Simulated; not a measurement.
# SnCo2Nb, PBEsol +U with spin-orbit coupling: a self-consistent calculation at fixed positions

Program: an electronic-structure code (development build), plane waves with its own PAW datasets. The cell matches entry 1525519 of the Crystallography Open Database, at 0.998 times its volume per atom.

## Input

Lengths are in Å, energies in eV and positions fractional. Keys for the starting density, mixing and convergence are left out.

```yaml
crystal:
  lattice:
    - [0.0, 3.0748841, 3.0748841]
    - [3.0748841, 0.0, 3.0748841]
    - [3.0748841, 3.0748841, 0.0]
  atoms:
    - { symbol: Sn, position: [0.5, 0.5, 0.5] }
    - { symbol: Co, position: [0.25, 0.25, 0.25], spin: 3, spin_axis: [1.0, 0.0, 0.0] }
    - { symbol: Co, position: [0.75, 0.75, 0.75], spin: 3, spin_axis: [-0.5, 0.86602, 0.0] }
    - { symbol: Nb, position: [0.0, 0.0, 0.0], spin: 1, spin_axis: [-0.49999, -0.86603, 0.0] }
kpoints:
  mp_grid: { grid: [5, 5, 5], shift: [0.0, 0.0, 0.0] }
magnetization:
  noncollinear: true
  spin_orbit: true
scf:
  occupations: { method: fermi_dirac }
hamiltonian:
  pseudopotentials: { kind: paw_fr }
  xc: pbesol
  hubbard:
    projectors: all-electron-ortho-atomic
    sites:
      - { species: Co, l: d, u_eff: 3.97 }
      - { species: Nb, l: d, u_eff: 2.84 }
basis:
  ecutwfc: 420
```

## Result

- Free energy: -20627.1356 eV per cell, -5156.7839 eV per atom (its zero depends on the PAW datasets)
- Energy extrapolated to zero smearing: -20627.1145 eV per cell
- Valence electrons: 61
- k-points at the start of the run: 75
- Spin: spinor wavefunctions
- Total spin moment of the cell: about (1.5, 2.6, 0.0) μB

Electrons near each atom are the smooth valence density's integral over a sphere (radii in Å: Sn 1.40, Co 1.39, Nb 1.40). The spheres may overlap, only waves up to 11 Å⁻¹ are summed, and the values aren't ionic charges. The spin moments are the program's own, under a smooth weight round each atom that overlaps its neighbours', so an atom can show some of a neighbour's spin and they needn't add up to the total.

| Atom | Electrons | Spin moment (x, y, z), μB |
|---|---|---|
| Sn 1 | 12.68 | 0.00, 0.00, 0.00 |
| Co 2 | 16.84 | 0.72, 1.25, 0.00 |
| Co 3 | 16.84 | 0.72, 1.25, 0.00 |
| Nb 4 | 11.48 | 0.03, 0.05, 0.00 |

Eigenvalues of the Hubbard occupation matrices (spin and orbital together):

- Co 2 3d: 0.30 0.30 0.86 0.87 0.87 0.91 0.91 0.91 0.98 0.98
- Co 3 3d: 0.30 0.30 0.86 0.87 0.87 0.91 0.91 0.91 0.98 0.98
- Nb 4 4d: 0.27 0.27 0.31 0.31 0.51 0.52 0.54 0.57 0.58 0.60

Long-wave Fourier components of the smooth valence density, as its integral over the cell times exp(-iG·r), in electrons:

| h k l | d, Å | Re | Im |
|---|---|---|---|
| 0 0 1 | 3.551 | -1.32 | 0.00 |
| 0 1 0 | 3.551 | -1.32 | 0.00 |
| 1 0 0 | 3.551 | -1.32 | 0.00 |
| 1 1 1 | 3.551 | -1.32 | 0.00 |
| 0 1 1 | 3.075 | -10.3 | 0.00 |
| 1 0 1 | 3.075 | -10.3 | 0.00 |
| 1 1 0 | 3.075 | -10.3 | 0.00 |
| 0 1 -1 | 2.174 | 30.6 | 0.00 |
| 1 0 -1 | 2.174 | 30.6 | 0.00 |
| 1 1 2 | 2.174 | 30.6 | 0.00 |
| 1 2 1 | 2.174 | 30.6 | 0.00 |
| 1 -1 0 | 2.174 | 30.6 | 0.00 |
| 2 1 1 | 2.174 | 30.6 | 0.00 |
| 0 1 2 | 1.854 | -1.52 | 0.00 |

This state isn't known to be the ground state.
